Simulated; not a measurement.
# Ba4Co2O12W2, a composed functional +U: a self-consistent calculation at fixed positions

Program: an electronic-structure code (development build), plane waves with its own PAW datasets. The cell is strained, with displaced atoms. It was generated, and needn't be a real material.

## Input

Lengths are in Å, energies in eV and positions fractional. Keys for the starting density, mixing and convergence are left out.

```yaml
crystal:
  lattice:
    - [-3.963279, 0.008208, 3.955155]
    - [3.957678, 0.003078, 3.949554]
    - [-0.00513, 7.912081, 0.011285]
  atoms:
    - { symbol: Ba, position: [0.993584, 0.498041, 0.239332] }
    - { symbol: Ba, position: [0.513915, 0.984372, 0.744034] }
    - { symbol: Ba, position: [0.993554, 0.491933, 0.742311] }
    - { symbol: Ba, position: [0.501231, 0.001775, 0.255097] }
    - { symbol: Co, position: [0.991149, 0.98711, 0.002487], spin: 3.0 }
    - { symbol: Co, position: [0.49594, 0.501753, 0.493697], spin: -3.0 }
    - { symbol: O, position: [0.238383, 0.765277, 0.508499] }
    - { symbol: O, position: [0.748253, 0.260066, 0.998572] }
    - { symbol: O, position: [0.015417, 0.98895, 0.253558] }
    - { symbol: O, position: [0.499024, 0.482441, 0.763588] }
    - { symbol: O, position: [0.248306, 0.733305, 0.992342] }
    - { symbol: O, position: [0.760014, 0.239903, 0.504863] }
    - { symbol: O, position: [0.999723, 0.002534, 0.741581] }
    - { symbol: O, position: [0.489541, 0.506789, 0.239594] }
    - { symbol: O, position: [0.272468, 0.244731, 0.989939] }
    - { symbol: O, position: [0.760853, 0.768878, 0.494286] }
    - { symbol: O, position: [0.227265, 0.239556, 0.501518] }
    - { symbol: O, position: [0.721125, 0.731425, 0.99986] }
    - { symbol: W, position: [0.008888, 0.988128, 0.501294], spin: 1.0 }
    - { symbol: W, position: [0.484371, 0.487131, 0.006254], spin: -1.0 }
kpoints:
  mp_grid: { grid: [3, 3, 3], shift: [0.0, 0.0, 0.5] }
magnetization:
  spin_polarized: true
scf:
  occupations: { method: fermi_dirac }
hamiltonian:
  pseudopotentials: { kind: paw }
  xc: { exchange: rpw86, correlation: pbe }
  hubbard:
    projectors: all-electron-ortho-atomic
    sites:
      - { species: Co, l: d, u: 4.8, j: 0.86 }
      - { species: W, l: d, u: 4.05, j: 0.53 }
basis:
  ecutwfc: 420
```

## Result

- Free energy: -62126.2992 eV per cell, -3106.3150 eV per atom (its zero depends on the PAW datasets)
- Energy extrapolated to zero smearing: -62126.2992 eV per cell
- Valence electrons: 174
- k-points at the start of the run: 14
- Spin: collinear
- Total spin moment of the cell: about 0.0 μB

Electrons near each atom are the smooth valence density's integral over a sphere (radii in Å: Ba 1.40, Co 1.39, O 0.95, W 1.40). The spheres may overlap, only waves up to 11 Å⁻¹ are summed, and the values aren't ionic charges. The spin moments are the program's own, from other spheres that don't overlap.

| Atom | Electrons | Spin moment, μB |
|---|---|---|
| Ba 1 | 7.47 | 0.00 |
| Ba 2 | 7.47 | 0.00 |
| Ba 3 | 7.47 | 0.00 |
| Ba 4 | 7.46 | 0.00 |
| Co 5 | 16.67 | 2.54 |
| Co 6 | 16.53 | -2.55 |
| O 7 | 5.90 | -0.03 |
| O 8 | 5.80 | 0.03 |
| O 9 | 5.80 | 0.03 |
| O 10 | 5.80 | -0.03 |
| O 11 | 5.81 | 0.03 |
| O 12 | 5.79 | -0.04 |
| O 13 | 5.82 | 0.03 |
| O 14 | 5.86 | -0.03 |
| O 15 | 5.86 | 0.03 |
| O 16 | 5.85 | -0.03 |
| O 17 | 5.84 | -0.03 |
| O 18 | 5.83 | 0.04 |
| W 19 | 13.92 | -0.01 |
| W 20 | 13.90 | 0.01 |

Long-wave Fourier components of the smooth valence density, as its integral over the cell times exp(-iG·r), in electrons:

| h k l | d, Å | Re | Im |
|---|---|---|---|
| 0 0 1 | 7.912 | 0.06 | -0.17 |
| 1 0 0 | 5.599 | 0.17 | -0.84 |
| 0 1 0 | 5.591 | 0.50 | 1.27 |
| 1 0 1 | 4.577 | 4.34 | 1.44 |
| 0 1 1 | 4.569 | 5.22 | 0.30 |
| 1 0 -1 | 4.564 | 5.26 | -0.13 |
| 0 1 -1 | 4.564 | 3.02 | -1.24 |
| 1 -1 0 | 3.961 | 45.7 | -0.79 |
| 0 0 2 | 3.956 | 45.9 | -0.91 |
| 1 1 0 | 3.952 | 46.0 | 2.82 |
| 1 -1 1 | 3.543 | -0.29 | -1.87 |
| 1 1 1 | 3.540 | 0.25 | 2.12 |
| 1 -1 -1 | 3.540 | 1.33 | 0.90 |
| 1 1 -1 | 3.532 | 0.53 | 3.13 |

This state isn't known to be the ground state.
